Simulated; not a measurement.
# Pr4Au2P4O2, PBE: a self-consistent calculation at fixed positions

Program: an electronic-structure code (development build), plane waves with its own PAW datasets. The cell is a slab in vacuum. It was generated, and needn't be a real material.

## Input

Lengths are in Å, energies in eV and positions fractional. Keys for the starting density, mixing and convergence are left out.

```yaml
crystal:
  lattice:
    - [7.731899, 0.0, 0.0]
    - [-1.652022, 7.53449, 0.0]
    - [0.0, 0.0, 14.931144]
  atoms:
    - { symbol: Pr, position: [0.926341, 0.681645, 0.03302] }
    - { symbol: Pr, position: [0.936734, 0.400302, 0.227466] }
    - { symbol: Pr, position: [0.615594, 0.294223, 0.048763] }
    - { symbol: Pr, position: [0.304338, 0.839721, 0.207219] }
    - { symbol: Au, position: [0.62728, 0.904258, 0.113048] }
    - { symbol: Au, position: [0.248216, 0.18619, 0.149885] }
    - { symbol: P, position: [0.260897, 0.004496, 0.040101] }
    - { symbol: P, position: [0.6261, 0.132665, 0.228834] }
    - { symbol: P, position: [0.569376, 0.620594, 0.146686] }
    - { symbol: P, position: [0.31416, 0.520143, 0.111786] }
    - { symbol: O, position: [0.914188, 0.406693, 0.072088] }
    - { symbol: O, position: [0.997439, 0.735257, 0.183428] }
kpoints:
  mp_grid: { grid: [3, 3, 1], shift: [0.0, 0.0, 0.0] }
magnetization:
  spin_polarized: false
scf:
  occupations: { method: fermi_dirac }
  lower_state_search: "off"
hamiltonian:
  pseudopotentials: { kind: paw }
  xc: pbe
basis:
  ecutwfc: 420
```

## Result

- Free energy: -58197.3088 eV per cell, -4849.7757 eV per atom (its zero depends on the PAW datasets)
- Energy extrapolated to zero smearing: -58196.3315 eV per cell
- Valence electrons: 122
- k-points at the start of the run: 5
- Spin: not polarised

Electrons near each atom are the smooth valence density's integral over a sphere (radii in Å: Pr 1.40, Au 1.40, P 1.39, O 0.95). The spheres may overlap, only waves up to 11 Å⁻¹ are summed, and the values aren't ionic charges.

| Atom | Electrons |
|---|---|
| Pr 1 | 10.50 |
| Pr 2 | 10.40 |
| Pr 3 | 10.46 |
| Pr 4 | 10.51 |
| Au 5 | 18.08 |
| Au 6 | 18.03 |
| P 7 | 4.67 |
| P 8 | 4.44 |
| P 9 | 5.07 |
| P 10 | 4.72 |
| O 11 | 5.65 |
| O 12 | 5.55 |

Long-wave Fourier components of the smooth valence density, as its integral over the cell times exp(-iG·r), in electrons:

| h k l | d, Å | Re | Im |
|---|---|---|---|
| 0 0 1 | 14.931 | 74.0 | -79.0 |
| 1 0 0 | 7.553 | -2.29 | 0.77 |
| 0 1 0 | 7.535 | 5.45 | -1.28 |
| 0 0 2 | 7.466 | -4.91 | -74.5 |
| 1 0 1 | 6.739 | -9.89 | 6.91 |
| 1 0 -1 | 6.739 | 1.72 | 3.86 |
| 0 1 1 | 6.727 | 1.12 | -5.67 |
| 0 1 -1 | 6.727 | 4.52 | 6.44 |
| 1 -1 0 | 6.017 | -16.4 | -13.5 |
| 1 -1 1 | 5.581 | -5.90 | 0.64 |
| 1 -1 -1 | 5.581 | -1.76 | -24.1 |
| 1 0 2 | 5.309 | -5.90 | 22.6 |
| 1 0 -2 | 5.309 | -0.58 | 6.52 |
| 0 1 2 | 5.303 | -4.61 | -7.25 |

This state isn't known to be the ground state.
